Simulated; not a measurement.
# Ir5Ga6Re, a composed functional: a self-consistent calculation at fixed positions

Program: an electronic-structure code (development build), plane waves with its own PAW datasets. The cell is a known structure type with other elements put in, at an estimated volume. It was generated, and needn't be a real material.

## Input

Lengths are in Å, energies in eV and positions fractional. Keys for the starting density, mixing and convergence are left out.

```yaml
crystal:
  lattice:
    - [2.99983645, 5.16842787, 0.0]
    - [2.99983645, -5.16842787, 0.0]
    - [2.05979404, 0.0, -5.58633014]
  atoms:
    - { symbol: Ir, position: [0.6686, 0.3314, 0.0] }
    - { symbol: Ir, position: [0.3314, 0.6686, 0.0] }
    - { symbol: Ir, position: [0.8238, 0.1762, 0.5] }
    - { symbol: Ir, position: [0.1762, 0.8238, 0.5] }
    - { symbol: Ga, position: [0.6184, 0.9228, 0.2361] }
    - { symbol: Ga, position: [0.0772, 0.3816, 0.7639] }
    - { symbol: Ga, position: [0.3816, 0.0772, 0.7639] }
    - { symbol: Ga, position: [0.9228, 0.6184, 0.2361] }
    - { symbol: Ga, position: [0.7756, 0.7756, 0.7723] }
    - { symbol: Ga, position: [0.2244, 0.2244, 0.2277] }
    - { symbol: Ir, position: [0.5, 0.5, 0.5] }
    - { symbol: Re, position: [0.0, 0.0, 0.0] }
kpoints:
  mp_grid: { grid: [4, 4, 3], shift: [0.0, 0.0, 0.0] }
magnetization:
  spin_polarized: false
scf:
  occupations: { method: fermi_dirac, width: 0.0104 }
  lower_state_search: "off"
hamiltonian:
  pseudopotentials: { kind: paw }
  xc: { exchange: r2scan, correlation: pbe }
basis:
  ecutwfc: 500
```

## Result

- Free energy: -93342.7571 eV per cell, -7778.5631 eV per atom (its zero depends on the PAW datasets)
- Energy extrapolated to zero smearing: -93342.7561 eV per cell
- Valence electrons: 178
- k-points at the start of the run: 17
- Spin: not polarised

Electrons near each atom are the smooth valence density's integral over a sphere (radii in Å: Ir 1.40, Ga 1.40, Re 1.40). The spheres may overlap, only waves up to 11 Å⁻¹ are summed, and the values aren't ionic charges.

| Atom | Electrons |
|---|---|
| Ir 1 | 16.24 |
| Ir 2 | 16.24 |
| Ir 3 | 16.18 |
| Ir 4 | 16.18 |
| Ga 5 | 13.04 |
| Ga 6 | 13.04 |
| Ga 7 | 13.04 |
| Ga 8 | 13.04 |
| Ga 9 | 12.89 |
| Ga 10 | 12.89 |
| Ir 11 | 16.19 |
| Re 12 | 14.74 |

Long-wave Fourier components of the smooth valence density, as its integral over the cell times exp(-iG·r), in electrons:

| h k l | d, Å | Re | Im |
|---|---|---|---|
| 0 0 1 | 5.586 | 5.26 | 0.00 |
| 1 -1 0 | 5.168 | 2.09 | 0.00 |
| 0 1 0 | 4.944 | 3.79 | 0.00 |
| 1 0 0 | 4.944 | 3.79 | 0.00 |
| 0 1 1 | 4.430 | 4.03 | 0.00 |
| 1 0 1 | 4.430 | 4.03 | 0.00 |
| 1 -1 1 | 3.794 | 1.73 | 0.00 |
| 1 -1 -1 | 3.794 | 1.73 | 0.00 |
| 0 1 -1 | 3.245 | -2.76 | 0.00 |
| 1 0 -1 | 3.245 | -2.76 | 0.00 |
| 1 1 1 | 2.958 | -3.49 | 0.00 |
| 1 -2 0 | 2.939 | -2.89 | 0.00 |
| 2 -1 0 | 2.939 | -2.89 | 0.00 |
| 0 1 2 | 2.827 | -9.02 | 0.00 |

This state isn't known to be the ground state.
